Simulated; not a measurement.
# P3Cu4Li2, a composed functional: a self-consistent calculation at fixed positions

Program: an electronic-structure code (development build), plane waves with its own PAW datasets. The cell is a crystal's, with a point defect. It was generated, and needn't be a real material.

## Input

Lengths are in Å, energies in eV and positions fractional. Keys for the starting density, mixing and convergence are left out.

```yaml
crystal:
  lattice:
    - [-0.00573, 7.640394, 0.03263]
    - [3.804044, -0.002865, -0.036523]
    - [1.945457, 1.888624, -4.680455]
  atoms:
    - { symbol: P, position: [0.191843, 0.44351, 0.206852] }
    - { symbol: P, position: [0.702252, 0.420512, 0.222029] }
    - { symbol: P, position: [0.802569, 0.550452, 0.713661] }
    - { symbol: Cu, position: [0.352595, 0.259155, 0.51828] }
    - { symbol: Cu, position: [0.867462, 0.225902, 0.491311] }
    - { symbol: Cu, position: [0.119245, 0.736558, 0.485879] }
    - { symbol: Cu, position: [0.620288, 0.723532, 0.53882] }
    - { symbol: Li, position: [0.009757, 0.883294, 0.990086] }
    - { symbol: Li, position: [0.501352, 0.022876, 0.991756] }
kpoints:
  mp_grid: { grid: [3, 5, 4], shift: [0.5, 0.0, 0.0] }
magnetization:
  spin_polarized: false
scf:
  occupations: { method: fermi_dirac, width: 0.0328 }
  lower_state_search: "off"
hamiltonian:
  pseudopotentials: { kind: paw }
  xc: { exchange: { rpw86: 0.66, b88: 0.34 }, correlation: lda }
total_charge: -1
basis:
  ecutwfc: 420
```

## Result

- Free energy: -29463.2672 eV per cell, -3273.6964 eV per atom (its zero depends on the PAW datasets)
- Energy extrapolated to zero smearing: -29463.2594 eV per cell
- Valence electrons: 98
- k-points at the start of the run: 31
- Spin: not polarised

Electrons near each atom are the smooth valence density's integral over a sphere (radii in Å: P 1.39, Cu 1.40, Li 1.40). The spheres may overlap, only waves up to 11 Å⁻¹ are summed, and the values aren't ionic charges.

| Atom | Electrons |
|---|---|
| P 1 | 4.89 |
| P 2 | 4.90 |
| P 3 | 5.81 |
| Cu 4 | 18.56 |
| Cu 5 | 19.52 |
| Cu 6 | 19.02 |
| Cu 7 | 19.19 |
| Li 8 | 2.72 |
| Li 9 | 2.62 |

Long-wave Fourier components of the smooth valence density, as its integral over the cell times exp(-iG·r), in electrons:

| h k l | d, Å | Re | Im |
|---|---|---|---|
| 1 0 0 | 7.093 | 2.97 | 2.87 |
| 1 0 1 | 4.806 | -6.37 | -4.96 |
| 0 0 1 | 4.670 | -61.4 | 0.56 |
| 0 1 1 | 3.546 | 1.06 | 2.52 |
| 2 0 0 | 3.546 | -5.76 | -2.44 |
| 2 0 1 | 3.525 | 4.36 | 0.71 |
| 0 1 0 | 3.499 | -5.91 | -0.25 |
| 1 0 -1 | 3.367 | 1.91 | 4.95 |
| 1 1 1 | 3.356 | 1.85 | -5.26 |
| 1 -1 0 | 3.339 | 2.86 | -1.49 |
| 1 -1 -1 | 3.015 | -4.47 | -9.08 |
| 1 1 0 | 2.969 | 0.54 | 0.86 |
| 2 -1 0 | 2.697 | -47.8 | -3.09 |
| 2 1 1 | 2.693 | -47.6 | -7.50 |

This state isn't known to be the ground state.
